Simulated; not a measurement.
# Se4Cl4Nb2, PBE: a self-consistent calculation at fixed positions

Program: an electronic-structure code (development build), plane waves with its own PAW datasets. The cell is a known structure type with other elements put in, at an estimated volume. It was generated, and needn't be a real material.

## Input

Lengths are in Å, energies in eV and positions fractional. Keys for the starting density, mixing and convergence are left out.

```yaml
crystal:
  lattice:
    - [3.302433, 5.630149, 0.0]
    - [-3.240096, 5.630149, 0.0]
    - [-0.074031, -3.096172, 6.488118]
  atoms:
    - { symbol: Se, position: [0.0388, 0.7434, 0.1332] }
    - { symbol: Se, position: [0.9612, 0.2566, 0.8668] }
    - { symbol: Cl, position: [0.6519, 0.582, 0.2301] }
    - { symbol: Cl, position: [0.3481, 0.418, 0.7699] }
    - { symbol: Se, position: [0.0907, 0.0785, 0.3254] }
    - { symbol: Se, position: [0.9093, 0.9215, 0.6746] }
    - { symbol: Nb, position: [0.2534, 0.8742, 0.0003] }
    - { symbol: Nb, position: [0.7466, 0.1258, 0.9997] }
    - { symbol: Cl, position: [0.5222, 0.8284, 0.77] }
    - { symbol: Cl, position: [0.4778, 0.1716, 0.23] }
kpoints:
  mp_grid: { grid: [3, 4, 3], shift: [0.0, 0.0, 0.0] }
magnetization:
  spin_polarized: false
scf:
  occupations: { method: fermi_dirac, width: 0.1244 }
  lower_state_search: "off"
hamiltonian:
  pseudopotentials: { kind: paw }
  xc: pbe
basis:
  ecutwfc: 420
```

## Result

- Free energy: -35307.7952 eV per cell, -3530.7795 eV per atom (its zero depends on the PAW datasets)
- Energy extrapolated to zero smearing: -35307.7925 eV per cell
- Valence electrons: 118
- k-points at the start of the run: 19
- Spin: not polarised

Electrons near each atom are the smooth valence density's integral over a sphere (radii in Å: Se 1.40, Cl 1.28, Nb 1.40). The spheres may overlap, only waves up to 11 Å⁻¹ are summed, and the values aren't ionic charges.

| Atom | Electrons |
|---|---|
| Se 1 | 15.27 |
| Se 2 | 15.27 |
| Cl 3 | 6.20 |
| Cl 4 | 6.20 |
| Se 5 | 15.23 |
| Se 6 | 15.23 |
| Nb 7 | 11.42 |
| Nb 8 | 11.42 |
| Cl 9 | 6.20 |
| Cl 10 | 6.20 |

Long-wave Fourier components of the smooth valence density, as the integral over the cell of the density times exp(-iG·r), in electrons:

| h k l | d, Å | Re | Im |
|---|---|---|---|
| 0 0 1 | 6.488 | 31.2 | 0.00 |
| 1 0 0 | 5.504 | 32.3 | 0.00 |
| 0 1 0 | 5.498 | 33.6 | 0.00 |
| 1 1 -1 | 5.244 | 14.5 | 0.00 |
| 1 1 0 | 5.081 | 27.5 | 0.00 |
| 1 0 -1 | 4.806 | 15.4 | 0.00 |
| 0 1 -1 | 4.757 | -2.90 | 0.00 |
| 0 1 1 | 3.793 | 5.43 | 0.00 |
| 1 0 1 | 3.773 | -5.38 | 0.00 |
| 1 1 -2 | 3.503 | -31.6 | 0.00 |
| 1 1 1 | 3.359 | 5.50 | 0.00 |
| 1 -1 0 | 3.271 | 10.5 | 0.00 |
| 2 1 -1 | 3.252 | 3.73 | 0.00 |
| 0 0 2 | 3.244 | -16.1 | 0.00 |

This state isn't known to be the ground state.
